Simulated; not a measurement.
# Mn2VGa, PBE: a self-consistent calculation at fixed positions

Program: an electronic-structure code (development build), plane waves with its own PAW datasets. The cell is disordered. It was generated, and needn't be a real material.

## Input

Lengths are in Å, energies in eV and positions fractional. Keys for the starting density, mixing and convergence are left out.

```yaml
crystal:
  lattice:
    - [3.939008, -0.022196, 0.153455]
    - [0.048787, 4.25441, 0.152497]
    - [-0.152335, 0.499717, 3.559369]
  atoms:
    - { symbol: Mn, position: [0.019001, 0.745525, 0.675016] }
    - { symbol: Mn, position: [0.025293, 0.160041, 0.08984] }
    - { symbol: V, position: [0.521897, 0.357991, 0.645888] }
    - { symbol: Ga, position: [0.51996, 0.814842, 0.033185] }
kpoints:
  mp_grid: { grid: [5, 4, 5], shift: [0.0, 0.0, 0.5] }
magnetization:
  spin_polarized: false
scf:
  occupations: { method: fermi_dirac }
  lower_state_search: "off"
hamiltonian:
  pseudopotentials: { kind: paw }
  xc: pbe
basis:
  ecutwfc: 420
```

## Result

- Free energy: -14491.0689 eV per cell, -3622.7672 eV per atom (its zero depends on the PAW datasets)
- Energy extrapolated to zero smearing: -14490.9644 eV per cell
- Valence electrons: 56
- k-points at the start of the run: 51
- Spin: not polarised

Electrons near each atom are the smooth valence density's integral over a sphere (radii in Å: Mn 1.40, V 1.40, Ga 1.40). The spheres may overlap, only waves up to 11 Å⁻¹ are summed, and the values aren't ionic charges.

| Atom | Electrons |
|---|---|
| Mn 1 | 14.69 |
| Mn 2 | 14.60 |
| V 3 | 12.19 |
| Ga 4 | 12.51 |

Long-wave Fourier components of the smooth valence density, as the integral over the cell of the density times exp(-iG·r), in electrons:

| h k l | d, Å | Re | Im |
|---|---|---|---|
| 0 1 0 | 4.192 | 4.07 | 3.75 |
| 1 0 0 | 3.942 | 3.73 | -0.68 |
| 0 0 1 | 3.543 | 8.58 | 9.52 |
| 0 1 1 | 2.973 | 4.48 | -8.23 |
| 1 1 0 | 2.884 | 6.32 | -1.36 |
| 1 -1 0 | 2.860 | 6.90 | -0.80 |
| 1 0 -1 | 2.643 | 0.36 | 0.40 |
| 1 0 1 | 2.627 | -0.44 | -1.10 |
| 0 1 -1 | 2.500 | 16.4 | 7.12 |
| 1 1 1 | 2.374 | -21.5 | -16.5 |
| 1 -1 -1 | 2.373 | -16.1 | 21.3 |
| 1 1 -1 | 2.120 | 11.5 | -21.5 |
| 1 -1 1 | 2.103 | 16.6 | 17.4 |
| 0 2 0 | 2.096 | -17.2 | 3.51 |

This state isn't known to be the ground state. Spin polarisation was switched off, and a magnetic state may lie much lower.
